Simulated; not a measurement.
# I3CsGe, a composed functional: a self-consistent calculation at fixed positions

Program: an electronic-structure code (development build), plane waves with its own PAW datasets. The cell is a known structure type with other elements put in, at an estimated volume, with no exact symmetry. It was generated, and needn't be a real material.

## Input

Lengths are in Å, energies in eV and positions fractional. Keys for the starting density, mixing and convergence are left out.

```yaml
crystal:
  lattice:
    - [4.21557228, 2.47429683, 3.43774348]
    - [-4.30748478, 2.54035712, 3.50128376]
    - [0.01125394, -4.9222116, 3.40643858]
  atoms:
    - { symbol: I, position: [0.475029, 0.976542, 0.476881] }
    - { symbol: I, position: [0.471349, 0.532294, 0.039763] }
    - { symbol: I, position: [0.003926, 0.463573, 0.561753] }
    - { symbol: Cs, position: [0.061704, 0.999787, 0.945905] }
    - { symbol: Ge, position: [0.518403, 0.586795, 0.5759] }
kpoints:
  mp_grid: { grid: [3, 3, 3], shift: [0.0, 0.5, 0.5] }
magnetization:
  spin_polarized: false
scf:
  occupations: { method: fermi_dirac, width: 0.0277 }
  lower_state_search: "off"
hamiltonian:
  pseudopotentials: { kind: paw }
  xc: { exchange: rpw86, correlation: pbe }
basis:
  ecutwfc: 420
```

## Result

- Free energy: -32752.5610 eV per cell, -6550.5122 eV per atom (its zero depends on the PAW datasets)
- Energy extrapolated to zero smearing: -32752.5610 eV per cell
- Valence electrons: 74
- k-points at the start of the run: 14
- Spin: not polarised

Electrons near each atom are the smooth valence density's integral over a sphere (radii in Å: I 1.40, Cs 1.40, Ge 1.40). The spheres may overlap, only waves up to 11 Å⁻¹ are summed, and the values aren't ionic charges.

| Atom | Electrons |
|---|---|
| I 1 | 15.16 |
| I 2 | 15.09 |
| I 3 | 15.07 |
| Cs 4 | 6.66 |
| Ge 5 | 12.67 |

Long-wave Fourier components of the smooth valence density, as its integral over the cell times exp(-iG·r), in electrons:

| h k l | d, Å | Re | Im |
|---|---|---|---|
| 0 1 0 | 6.104 | -18.4 | 8.21 |
| 0 0 1 | 5.985 | -18.7 | 7.66 |
| 1 0 0 | 5.975 | -20.5 | -6.32 |
| 0 1 -1 | 4.310 | 0.59 | 4.41 |
| 1 1 0 | 4.279 | 1.48 | -15.6 |
| 1 -1 0 | 4.261 | 1.35 | 10.7 |
| 1 0 -1 | 4.253 | 3.26 | -9.13 |
| 0 1 1 | 4.237 | -0.62 | -7.99 |
| 1 0 1 | 4.204 | 1.88 | 3.31 |
| 1 1 -1 | 3.515 | 24.7 | 10.1 |
| 1 -1 1 | 3.477 | 25.1 | -3.24 |
| 1 -1 -1 | 3.465 | 28.1 | -3.99 |
| 1 1 1 | 3.448 | 31.6 | 8.95 |
| 0 2 0 | 3.052 | 36.0 | -5.04 |

This state isn't known to be the ground state.
